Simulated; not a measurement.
# K2NiO2, r2SCAN +U: a self-consistent calculation at fixed positions

Program: an electronic-structure code (development build), plane waves with its own PAW datasets. The cell is strained, with displaced atoms. It was generated, and needn't be a real material.

## Input

Lengths are in Å, energies in eV and positions fractional. Keys for the starting density, mixing and convergence are left out.

```yaml
crystal:
  lattice:
    - [0.002585, 3.840122, 0.028259]
    - [3.791373, 0.002585, -0.043961]
    - [1.96837, 1.875462, -6.217534]
  atoms:
    - { symbol: K, position: [0.657201, 0.664709, 0.677713] }
    - { symbol: K, position: [0.317635, 0.328156, 0.320728] }
    - { symbol: Ni, position: [0.021693, 0.978043, 0.995518], spin: 2.0 }
    - { symbol: O, position: [0.847828, 0.855334, 0.276847] }
    - { symbol: O, position: [0.139149, 0.135934, 0.751822] }
kpoints:
  mp_grid: { grid: [5, 5, 3], shift: [0.0, 0.0, 0.5] }
magnetization:
  spin_polarized: true
scf:
  occupations: { method: gaussian, width: 0.2188 }
hamiltonian:
  pseudopotentials: { kind: paw }
  xc: r2scan
  hubbard:
    projectors: all-electron-ortho-atomic
    sites:
      - { species: Ni, l: d, u_eff: 5.23 }
      - { species: O, l: p, u_eff: 0.0 }
    v: [{ species: [Ni, O], l: [d, p], v: 0.86, r_cut: 1.82 }]
basis:
  ecutwfc: 500
```

## Result

- Free energy: -10066.5948 eV per cell, -2013.3190 eV per atom (its zero depends on the PAW datasets)
- Energy extrapolated to zero smearing: -10066.5948 eV per cell
- Valence electrons: 48
- k-points at the start of the run: 38
- Spin: collinear
- Total spin moment of the cell: about 2.0 μB

Electrons near each atom are the smooth valence density's integral over a sphere (radii in Å: K 1.40, Ni 1.38, O 0.95). The spheres may overlap, only waves up to 11 Å⁻¹ are summed, and the values aren't ionic charges. The spin moments are the program's own, from other spheres that don't overlap.

| Atom | Electrons | Spin moment, μB |
|---|---|---|
| K 1 | 7.90 | 0.00 |
| K 2 | 7.89 | 0.00 |
| Ni 3 | 19.20 | 1.29 |
| O 4 | 5.67 | 0.21 |
| O 5 | 5.92 | 0.24 |

Long-wave Fourier components of the smooth valence density, as its integral over the cell times exp(-iG·r), in electrons:

| h k l | d, Å | Re | Im |
|---|---|---|---|
| 0 0 1 | 6.208 | 9.11 | 0.45 |
| 1 0 0 | 3.684 | 15.0 | -2.17 |
| 1 0 1 | 3.653 | 15.2 | -2.54 |
| 0 1 1 | 3.649 | 14.9 | 1.75 |
| 0 1 0 | 3.602 | 15.0 | 2.07 |
| 0 0 2 | 3.104 | -1.98 | 2.44 |
| 1 0 -1 | 2.836 | 15.2 | -2.40 |
| 0 1 2 | 2.828 | 15.8 | 3.83 |
| 1 0 2 | 2.794 | 16.0 | 0.65 |
| 0 1 -1 | 2.764 | 15.2 | 0.76 |
| 1 1 1 | 2.700 | 30.0 | 1.15 |
| 1 -1 0 | 2.695 | 29.7 | -2.81 |
| 1 -1 -1 | 2.497 | 6.96 | -3.93 |
| 1 1 2 | 2.481 | 9.76 | 0.36 |

This state isn't known to be the ground state.
